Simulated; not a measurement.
# ClPd, r2SCAN: a self-consistent calculation at fixed positions

Program: an electronic-structure code (development build), plane waves with its own PAW datasets. The cell is a known structure type with other elements put in, at an estimated volume. It was generated, and needn't be a real material.

## Input

Lengths are in Å, energies in eV and positions fractional. Keys for the starting density, mixing and convergence are left out.

```yaml
crystal:
  lattice:
    - [3.049067, 0.0, 0.0]
    - [0.0, 3.049067, 0.0]
    - [0.0, 0.0, 3.656745]
  atoms:
    - { symbol: Cl, position: [0.0, 0.0, 0.0] }
    - { symbol: Pd, position: [0.5, 0.5, 0.5] }
kpoints:
  mp_grid: { grid: [6, 6, 5], shift: [0.0, 0.0, 0.0] }
magnetization:
  spin_polarized: false
scf:
  occupations: { method: gaussian, width: 0.0233 }
  lower_state_search: "off"
hamiltonian:
  pseudopotentials: { kind: paw }
  xc: r2scan
basis:
  ecutwfc: 500
```

## Result

- Free energy: -8068.9575 eV per cell, -4034.4788 eV per atom (its zero depends on the PAW datasets)
- Energy extrapolated to zero smearing: -8068.9561 eV per cell
- Valence electrons: 25
- k-points at the start of the run: 30
- Spin: not polarised

Electrons near each atom are the smooth valence density's integral over a sphere (radii in Å: Cl 1.28, Pd 1.40). The spheres may overlap, only waves up to 11 Å⁻¹ are summed, and the values aren't ionic charges.

| Atom | Electrons |
|---|---|
| Cl 1 | 6.20 |
| Pd 2 | 16.98 |

Long-wave Fourier components of the smooth valence density, as its integral over the cell times exp(-iG·r), in electrons:

| h k l | d, Å | Re | Im |
|---|---|---|---|
| 0 0 1 | 3.657 | -8.92 | 0.00 |
| 0 1 0 | 3.049 | -8.26 | 0.00 |
| 1 0 0 | 3.049 | -8.26 | 0.00 |
| 0 1 1 | 2.342 | 11.4 | 0.00 |
| 0 1 -1 | 2.342 | 11.4 | 0.00 |
| 1 0 1 | 2.342 | 11.4 | 0.00 |
| 1 0 -1 | 2.342 | 11.4 | 0.00 |
| 1 1 0 | 2.156 | 10.1 | 0.00 |
| 1 -1 0 | 2.156 | 10.1 | 0.00 |
| 1 1 1 | 1.857 | -5.64 | 0.00 |
| 1 1 -1 | 1.857 | -5.64 | 0.00 |
| 1 -1 1 | 1.857 | -5.64 | 0.00 |
| 1 -1 -1 | 1.857 | -5.64 | 0.00 |
| 0 0 2 | 1.828 | 7.51 | 0.00 |

This state isn't known to be the ground state.
